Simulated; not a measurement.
# Ta2O6Ag2, r2SCAN: a self-consistent calculation at fixed positions

Program: an electronic-structure code (development build), plane waves with its own PAW datasets. The cell is strained, with displaced atoms. It was generated, and needn't be a real material.

## Input

Lengths are in Å, energies in eV and positions fractional. Keys for the starting density, mixing and convergence are left out.

```yaml
crystal:
  lattice:
    - [5.43659, -0.165331, -0.039164]
    - [-2.861476, 4.715527, -0.026001]
    - [0.063064, -3.132102, 4.621264]
  atoms:
    - { symbol: Ta, position: [0.00324, 0.010534, 0.003868] }
    - { symbol: Ta, position: [0.499317, 0.012423, 0.506736] }
    - { symbol: O, position: [0.809339, 0.517924, 0.756808] }
    - { symbol: O, position: [0.243706, 0.056251, 0.748805] }
    - { symbol: O, position: [0.702367, 0.945062, 0.755203] }
    - { symbol: O, position: [0.735909, 0.935977, 0.249295] }
    - { symbol: O, position: [0.196989, 0.511892, 0.247601] }
    - { symbol: O, position: [0.31693, 0.058882, 0.243311] }
    - { symbol: Ag, position: [0.255913, 0.492705, 0.752692] }
    - { symbol: Ag, position: [0.754112, 0.505716, 0.252604] }
kpoints:
  mp_grid: { grid: [4, 5, 4], shift: [0.0, 0.0, 0.0] }
magnetization:
  spin_polarized: false
scf:
  occupations: { method: tetrahedron }
  lower_state_search: "off"
hamiltonian:
  pseudopotentials: { kind: paw }
  xc: r2scan
basis:
  ecutwfc: 500
```

## Result

- Free energy: -38514.1453 eV per cell, -3851.4145 eV per atom (its zero depends on the PAW datasets)
- Valence electrons: 100
- k-points at the start of the run: 42
- Spin: not polarised

Electrons near each atom are the smooth valence density's integral over a sphere (radii in Å: Ta 1.40, O 0.95, Ag 1.40). The spheres may overlap, only waves up to 11 Å⁻¹ are summed, and the values aren't ionic charges.

| Atom | Electrons |
|---|---|
| Ta 1 | 12.11 |
| Ta 2 | 12.01 |
| O 3 | 5.88 |
| O 4 | 5.87 |
| O 5 | 5.82 |
| O 6 | 5.83 |
| O 7 | 5.87 |
| O 8 | 5.82 |
| Ag 9 | 17.93 |
| Ag 10 | 17.95 |

Long-wave Fourier components of the smooth valence density, as its integral over the cell times exp(-iG·r), in electrons:

| h k l | d, Å | Re | Im |
|---|---|---|---|
| 0 0 1 | 4.590 | 0.72 | 0.14 |
| 1 -1 0 | 4.548 | 1.66 | -0.48 |
| 0 1 -1 | 4.412 | -1.22 | -0.20 |
| 1 0 0 | 4.301 | -0.49 | -0.04 |
| 1 -1 1 | 3.939 | -4.17 | 3.56 |
| 1 0 -1 | 3.843 | -4.31 | -0.42 |
| 0 1 0 | 3.804 | -4.35 | -0.22 |
| 1 -1 -1 | 2.804 | 28.1 | -0.81 |
| 0 1 -2 | 2.788 | 28.5 | 0.33 |
| 1 -2 1 | 2.755 | 25.7 | -1.03 |
| 1 0 1 | 2.718 | 27.5 | -0.27 |
| 2 -1 0 | 2.714 | 25.5 | -0.56 |
| 1 1 -1 | 2.613 | 24.4 | -1.04 |
| 1 -1 2 | 2.387 | -1.30 | 0.09 |

This state isn't known to be the ground state.
